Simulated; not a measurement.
# Sn2Cd2Br2S4, a composed functional: a self-consistent calculation at fixed positions

Program: an electronic-structure code (development build), plane waves with its own PAW datasets. The cell is a known structure type with other elements put in, at an estimated volume. It was generated, and needn't be a real material.

## Input

Lengths are in Å, energies in eV and positions fractional. Keys for the starting density, mixing and convergence are left out.

```yaml
crystal:
  lattice:
    - [0.0, 3.934674, 0.0]
    - [6.475046, -1.967337, 0.0]
    - [0.187325, 0.0, -9.668217]
  atoms:
    - { symbol: Sn, position: [0.28673, 0.57346, 0.31185] }
    - { symbol: Sn, position: [0.71327, 0.42654, 0.68815] }
    - { symbol: Cd, position: [0.0, 0.0, 0.0] }
    - { symbol: Cd, position: [0.0, 0.0, 0.5] }
    - { symbol: Br, position: [0.36487, 0.72974, 0.92411] }
    - { symbol: Br, position: [0.63513, 0.27026, 0.07589] }
    - { symbol: S, position: [0.35424, 0.70848, 0.54971] }
    - { symbol: S, position: [0.64576, 0.29152, 0.45029] }
    - { symbol: S, position: [0.91539, 0.83078, 0.25877] }
    - { symbol: S, position: [0.08461, 0.16922, 0.74123] }
kpoints:
  mp_grid: { grid: [5, 3, 2], shift: [0.5, 0.5, 0.5] }
magnetization:
  spin_polarized: false
scf:
  occupations: { method: fermi_dirac }
  lower_state_search: "off"
hamiltonian:
  pseudopotentials: { kind: paw }
  xc: { exchange: { slater: 0.12, rpbe: 0.88 }, correlation: vwn5 }
basis:
  ecutwfc: 420
```

## Result

- Free energy: -38013.4391 eV per cell, -3801.3439 eV per atom (its zero depends on the PAW datasets)
- Energy extrapolated to zero smearing: -38013.3667 eV per cell
- Valence electrons: 106
- k-points at the start of the run: 15
- Spin: not polarised

Electrons near each atom are the smooth valence density's integral over a sphere (radii in Å: Sn 1.40, Cd 1.40, Br 1.40, S 1.32). The spheres may overlap, only waves up to 11 Å⁻¹ are summed, and the values aren't ionic charges.

| Atom | Electrons |
|---|---|
| Sn 1 | 12.12 |
| Sn 2 | 12.12 |
| Cd 3 | 18.63 |
| Cd 4 | 18.66 |
| Br 5 | 6.12 |
| Br 6 | 6.12 |
| S 7 | 5.35 |
| S 8 | 5.35 |
| S 9 | 5.34 |
| S 10 | 5.34 |

Long-wave Fourier components of the smooth valence density, as its integral over the cell times exp(-iG·r), in electrons:

| h k l | d, Å | Re | Im |
|---|---|---|---|
| 0 0 1 | 9.668 | -9.59 | 0.00 |
| 0 1 0 | 6.474 | 15.3 | 0.00 |
| 0 1 1 | 5.428 | 18.4 | 0.00 |
| 0 1 -1 | 5.332 | -1.28 | 0.00 |
| 0 0 2 | 4.834 | 22.3 | 0.00 |
| 0 1 2 | 3.910 | 28.2 | 0.00 |
| 0 1 -2 | 3.838 | 46.6 | 0.00 |
| 1 0 0 | 3.765 | 22.6 | 0.00 |
| 1 -1 0 | 3.765 | 22.6 | 0.00 |
| 1 0 1 | 3.515 | -8.11 | 0.00 |
| 1 -1 -1 | 3.515 | -8.11 | 0.00 |
| 1 0 -1 | 3.501 | 9.60 | 0.00 |
| 1 -1 1 | 3.501 | 9.60 | 0.00 |
| 0 2 0 | 3.237 | 23.8 | 0.00 |

This state isn't known to be the ground state.
